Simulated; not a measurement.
# Sr4Mn2O12W2, PBE +U: a self-consistent calculation at fixed positions

Program: an electronic-structure code (development build), plane waves with its own PAW datasets. The cell is a known structure type with other elements put in, at an estimated volume. It was generated, and needn't be a real material.

## Input

Lengths are in Å, energies in eV and positions fractional. Keys for the starting density, mixing and convergence are left out.

```yaml
crystal:
  lattice:
    - [5.4438097, 5.4438097, 0.0]
    - [8.16571504, 2.72190535, -4.21922872]
    - [2.72190535, 8.16571504, -4.21922872]
  atoms:
    - { symbol: Sr, position: [0.25, 0.0, 0.5] }
    - { symbol: Sr, position: [0.75, 0.5, 0.0] }
    - { symbol: Sr, position: [0.25, 0.5, 0.0] }
    - { symbol: Sr, position: [0.75, 0.0, 0.5] }
    - { symbol: Mn, position: [0.0, 0.0, 0.0] }
    - { symbol: Mn, position: [0.5, 0.5, 0.5] }
    - { symbol: O, position: [0.052, 0.224, 0.224] }
    - { symbol: O, position: [0.552, 0.724, 0.724] }
    - { symbol: O, position: [0.448, 0.276, 0.276] }
    - { symbol: O, position: [0.948, 0.776, 0.776] }
    - { symbol: W, position: [0.0, 0.5, 0.5] }
    - { symbol: W, position: [0.5, 0.0, 0.0] }
    - { symbol: O, position: [0.251, 0.038, 0.962] }
    - { symbol: O, position: [0.751, 0.538, 0.462] }
    - { symbol: O, position: [0.038, 0.749, 0.251] }
    - { symbol: O, position: [0.538, 0.249, 0.751] }
    - { symbol: O, position: [0.249, 0.462, 0.538] }
    - { symbol: O, position: [0.749, 0.962, 0.038] }
    - { symbol: O, position: [0.462, 0.751, 0.249] }
    - { symbol: O, position: [0.962, 0.251, 0.749] }
kpoints:
  mp_grid: { grid: [5, 3, 3], shift: [0.0, 0.5, 0.5] }
magnetization:
  spin_polarized: true
scf:
  occupations: { method: gaussian, width: 0.0124 }
hamiltonian:
  pseudopotentials: { kind: paw }
  xc: pbe
  hubbard:
    projectors: all-electron-ortho-atomic
    sites:
      - { species: Mn, l: d, u_eff: 1.54 }
      - { species: W, l: d, u_eff: 1.54 }
basis:
  ecutwfc: 420
```

## Result

- Free energy: -49567.2796 eV per cell, -2478.3640 eV per atom (its zero depends on the PAW datasets)
- Energy extrapolated to zero smearing: -49567.2789 eV per cell
- Valence electrons: 170
- k-points at the start of the run: 23 (the crystal's symmetry wasn't imposed)
- Spin: collinear
- Total spin moment of the cell: about 0.0 μB

Electrons near each atom are the smooth valence density's integral over a sphere (radii in Å: Sr 1.40, Mn 1.40, O 0.95, W 1.40). The spheres may overlap, only waves up to 11 Å⁻¹ are summed, and the values aren't ionic charges. The spin moments are the program's own, from other spheres that don't overlap.

| Atom | Electrons | Spin moment, μB |
|---|---|---|
| Sr 1 | 8.05 | 0.00 |
| Sr 2 | 8.05 | 0.00 |
| Sr 3 | 8.05 | 0.00 |
| Sr 4 | 8.05 | 0.00 |
| Mn 5 | 14.90 | -3.69 |
| Mn 6 | 14.90 | 3.69 |
| O 7 | 5.77 | 0.03 |
| O 8 | 5.77 | -0.03 |
| O 9 | 5.77 | -0.03 |
| O 10 | 5.77 | 0.03 |
| W 11 | 13.58 | 0.02 |
| W 12 | 13.58 | -0.02 |
| O 13 | 5.78 | -0.02 |
| O 14 | 5.78 | 0.02 |
| O 15 | 5.78 | -0.02 |
| O 16 | 5.78 | 0.02 |
| O 17 | 5.78 | 0.02 |
| O 18 | 5.78 | -0.02 |
| O 19 | 5.78 | 0.02 |
| O 20 | 5.78 | -0.02 |

Long-wave Fourier components of the smooth valence density, as the integral over the cell of the density times exp(-iG·r), in electrons:

| h k l | d, Å | Re | Im |
|---|---|---|---|
| 1 2 1 | 4.574 | 1.01 | 0.00 |
| 1 1 2 | 4.574 | 1.00 | 0.00 |
| 1 0 1 | 4.574 | 1.00 | 0.00 |
| 1 1 0 | 4.574 | 1.01 | 0.00 |
| 0 1 1 | 4.219 | 40.1 | 0.00 |
| 2 2 2 | 3.849 | 35.5 | 0.00 |
| 0 1 -1 | 3.849 | 35.5 | 0.00 |
| 2 3 3 | 2.844 | 32.2 | 0.00 |
| 0 2 0 | 2.844 | 32.2 | 0.00 |
| 0 0 2 | 2.844 | 32.2 | 0.00 |
| 2 1 1 | 2.844 | 32.2 | 0.00 |
| 2 1 3 | 2.722 | 35.6 | 0.00 |
| 2 3 1 | 2.722 | 35.5 | 0.00 |
| 1 2 3 | 2.499 | 14.2 | 0.00 |

This state isn't known to be the ground state.
